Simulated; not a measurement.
# HfSi3, PBEsol: a self-consistent calculation at fixed positions

Program: an electronic-structure code (development build), plane waves with its own PAW datasets. The cell is a known structure type with other elements put in, at an estimated volume, with no exact symmetry. It was generated, and needn't be a real material.

## Input

Lengths are in Å, energies in eV and positions fractional. Keys for the starting density, mixing and convergence are left out.

```yaml
crystal:
  lattice:
    - [0.01340827, 3.75343119, -0.02393297]
    - [3.70549709, 0.01340827, 0.00318487]
    - [1.85574622, 1.9112681, -4.37946307]
  atoms:
    - { symbol: Hf, position: [0.052384, 0.957762, 0.985103] }
    - { symbol: Si, position: [0.414611, 0.49646, 0.067057] }
    - { symbol: Si, position: [0.740292, 0.331215, 0.460206] }
    - { symbol: Si, position: [0.248961, 0.75611, 0.515213] }
kpoints:
  mp_grid: { grid: [5, 5, 4], shift: [0.0, 0.0, 0.0] }
magnetization:
  spin_polarized: false
scf:
  occupations: { method: fermi_dirac }
  lower_state_search: "off"
hamiltonian:
  pseudopotentials: { kind: paw }
  xc: pbesol
basis:
  ecutwfc: 420
```

## Result

- Free energy: -17461.8203 eV per cell, -4365.4551 eV per atom (its zero depends on the PAW datasets)
- Energy extrapolated to zero smearing: -17461.7906 eV per cell
- Valence electrons: 38
- k-points at the start of the run: 51
- Spin: not polarised

Electrons near each atom are the smooth valence density's integral over a sphere (radii in Å: Hf 1.40, Si 1.40). The spheres may overlap, only waves up to 11 Å⁻¹ are summed, and the values aren't ionic charges.

| Atom | Electrons |
|---|---|
| Hf 1 | 24.54 |
| Si 2 | 3.94 |
| Si 3 | 3.62 |
| Si 4 | 3.52 |

Long-wave Fourier components of the smooth valence density, as its integral over the cell times exp(-iG·r), in electrons:

| h k l | d, Å | Re | Im |
|---|---|---|---|
| 0 0 1 | 4.369 | 18.8 | 0.75 |
| 1 0 1 | 3.465 | 17.6 | -4.66 |
| 1 0 0 | 3.433 | 16.5 | -6.98 |
| 0 1 0 | 3.413 | 16.0 | 5.22 |
| 0 1 1 | 3.409 | 16.5 | 7.27 |
| 1 1 1 | 2.646 | 15.2 | 0.83 |
| 1 -1 0 | 2.627 | 12.4 | -8.92 |
| 1 0 2 | 2.315 | 13.3 | -2.02 |
| 0 1 -1 | 2.292 | 13.7 | 2.17 |
| 0 1 2 | 2.288 | 12.4 | 6.34 |
| 1 0 -1 | 2.287 | 12.5 | -6.02 |
| 1 1 2 | 2.271 | 14.6 | 1.60 |
| 1 -1 1 | 2.262 | 12.7 | -6.35 |
| 1 1 0 | 2.256 | 14.5 | -0.85 |

This state isn't known to be the ground state.
